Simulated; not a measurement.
# SeH2, PBE: a self-consistent calculation at fixed positions

Program: an electronic-structure code (development build), plane waves with its own PAW datasets. The cell is strained, with displaced atoms. It was generated, and needn't be a real material.

## Input

Lengths are in Å, energies in eV and positions fractional. Keys for the starting density, mixing and convergence are left out.

```yaml
crystal:
  lattice:
    - [0.016198, 3.177081, 3.0978]
    - [2.970066, 0.021122, 3.092876]
    - [2.958351, 3.160442, 0.032837]
  atoms:
    - { symbol: Se, position: [0.997415, 0.950646, 0.007708] }
    - { symbol: H, position: [0.215898, 0.250148, 0.302535] }
    - { symbol: H, position: [0.778051, 0.734495, 0.772552] }
kpoints:
  mp_grid: { grid: [5, 5, 5], shift: [0.5, 0.0, 0.5] }
magnetization:
  spin_polarized: false
scf:
  occupations: { method: fermi_dirac }
  lower_state_search: "off"
hamiltonian:
  pseudopotentials: { kind: paw }
  xc: pbe
basis:
  ecutwfc: 420
```

## Result

- Free energy: -5496.7886 eV per cell, -1832.2629 eV per atom (its zero depends on the PAW datasets)
- Energy extrapolated to zero smearing: -5496.7785 eV per cell
- Valence electrons: 18
- k-points at the start of the run: 63
- Spin: not polarised

Electrons near each atom are the smooth valence density's integral over a sphere (radii in Å: Se 1.40, H 0.66). The spheres may overlap, only waves up to 11 Å⁻¹ are summed, and the values aren't ionic charges.

| Atom | Electrons |
|---|---|
| Se 1 | 14.50 |
| H 2 | 0.41 |
| H 3 | 0.41 |

Long-wave Fourier components of the smooth valence density, as the integral over the cell of the density times exp(-iG·r), in electrons:

| h k l | d, Å | Re | Im |
|---|---|---|---|
| 1 1 1 | 3.561 | 11.4 | 3.31 |
| 1 0 0 | 3.535 | 12.0 | 0.20 |
| 0 1 0 | 3.530 | 11.2 | 3.62 |
| 0 0 1 | 3.511 | 11.6 | -0.53 |
| 1 0 1 | 3.158 | 10.0 | -0.07 |
| 1 1 0 | 3.079 | 9.25 | 3.48 |
| 0 1 1 | 2.956 | 9.22 | 3.02 |
| 2 1 1 | 2.218 | 8.87 | 2.33 |
| 0 1 -1 | 2.191 | 8.60 | 3.16 |
| 1 1 2 | 2.160 | 8.76 | 1.57 |
| 1 -1 0 | 2.157 | 8.61 | -2.40 |
| 1 2 1 | 2.142 | 7.58 | 4.45 |
| 1 0 -1 | 2.123 | 8.76 | 0.71 |
| 2 1 2 | 1.897 | 7.28 | 1.70 |

This state isn't known to be the ground state.
